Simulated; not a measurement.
# Mg3Ag3Hf3, a composed functional: a self-consistent calculation at fixed positions

Program: an electronic-structure code (development build), plane waves with its own PAW datasets. The cell is a known structure type with other elements put in, then strained and with its atoms displaced. It was generated, and needn't be a real material.

## Input

Lengths are in Å, energies in eV and positions fractional. Keys for the starting density, mixing and convergence are left out.

```yaml
crystal:
  lattice:
    - [3.50118, 6.006583, -0.025222]
    - [-3.51036, 6.011883, -0.045623]
    - [0.011133, -0.02232, 3.887183]
  atoms:
    - { symbol: Mg, position: [0.760301, 0.22316, 0.477436] }
    - { symbol: Mg, position: [0.265678, 0.970284, 0.562304] }
    - { symbol: Mg, position: [0.993475, 0.752655, 0.498647] }
    - { symbol: Ag, position: [0.986733, 0.974596, 0.016446] }
    - { symbol: Ag, position: [0.314763, 0.316221, 0.490058] }
    - { symbol: Ag, position: [0.669032, 0.635957, 0.547622] }
    - { symbol: Hf, position: [0.375938, 0.608101, 0.961526] }
    - { symbol: Hf, position: [0.59799, 0.973548, 0.046611] }
    - { symbol: Hf, position: [0.019844, 0.392784, 0.030865] }
kpoints:
  mp_grid: { grid: [3, 3, 5], shift: [0.0, 0.0, 0.5] }
magnetization:
  spin_polarized: false
scf:
  occupations: { method: fermi_dirac, width: 0.0637 }
  lower_state_search: "off"
hamiltonian:
  pseudopotentials: { kind: paw }
  xc: { exchange: r2scan, correlation: pbesol }
basis:
  ecutwfc: 500
```

## Result

- Free energy: -75854.2124 eV per cell, -8428.2458 eV per atom (its zero depends on the PAW datasets)
- Energy extrapolated to zero smearing: -75854.1698 eV per cell
- Valence electrons: 165
- k-points at the start of the run: 23
- Spin: not polarised

Electrons near each atom are the smooth valence density's integral over a sphere (radii in Å: Mg 1.40, Ag 1.40, Hf 1.40). The spheres may overlap, only waves up to 11 Å⁻¹ are summed, and the values aren't ionic charges.

| Atom | Electrons |
|---|---|
| Mg 1 | 9.28 |
| Mg 2 | 9.37 |
| Mg 3 | 9.46 |
| Ag 4 | 18.60 |
| Ag 5 | 18.48 |
| Ag 6 | 18.45 |
| Hf 7 | 23.90 |
| Hf 8 | 23.86 |
| Hf 9 | 23.86 |

Long-wave Fourier components of the smooth valence density, as its integral over the cell times exp(-iG·r), in electrons:

| h k l | d, Å | Re | Im |
|---|---|---|---|
| 0 1 0 | 6.060 | -4.07 | 5.76 |
| 1 0 0 | 6.052 | -1.82 | -4.76 |
| 1 1 0 | 6.009 | -8.91 | 1.82 |
| 0 0 1 | 3.887 | 20.9 | -1.09 |
| 1 -1 0 | 3.506 | 7.75 | 29.0 |
| 1 2 0 | 3.481 | 7.88 | 33.9 |
| 2 1 0 | 3.476 | 11.4 | -12.3 |
| 0 1 -1 | 3.288 | 17.5 | 13.0 |
| 1 1 -1 | 3.281 | -2.51 | -5.11 |
| 1 0 -1 | 3.272 | 2.97 | 2.47 |
| 1 0 1 | 3.269 | 13.9 | -8.90 |
| 0 1 1 | 3.256 | -0.85 | -0.80 |
| 1 1 1 | 3.247 | 12.9 | 13.3 |
| 0 2 0 | 3.030 | 18.5 | 6.90 |

This state isn't known to be the ground state.
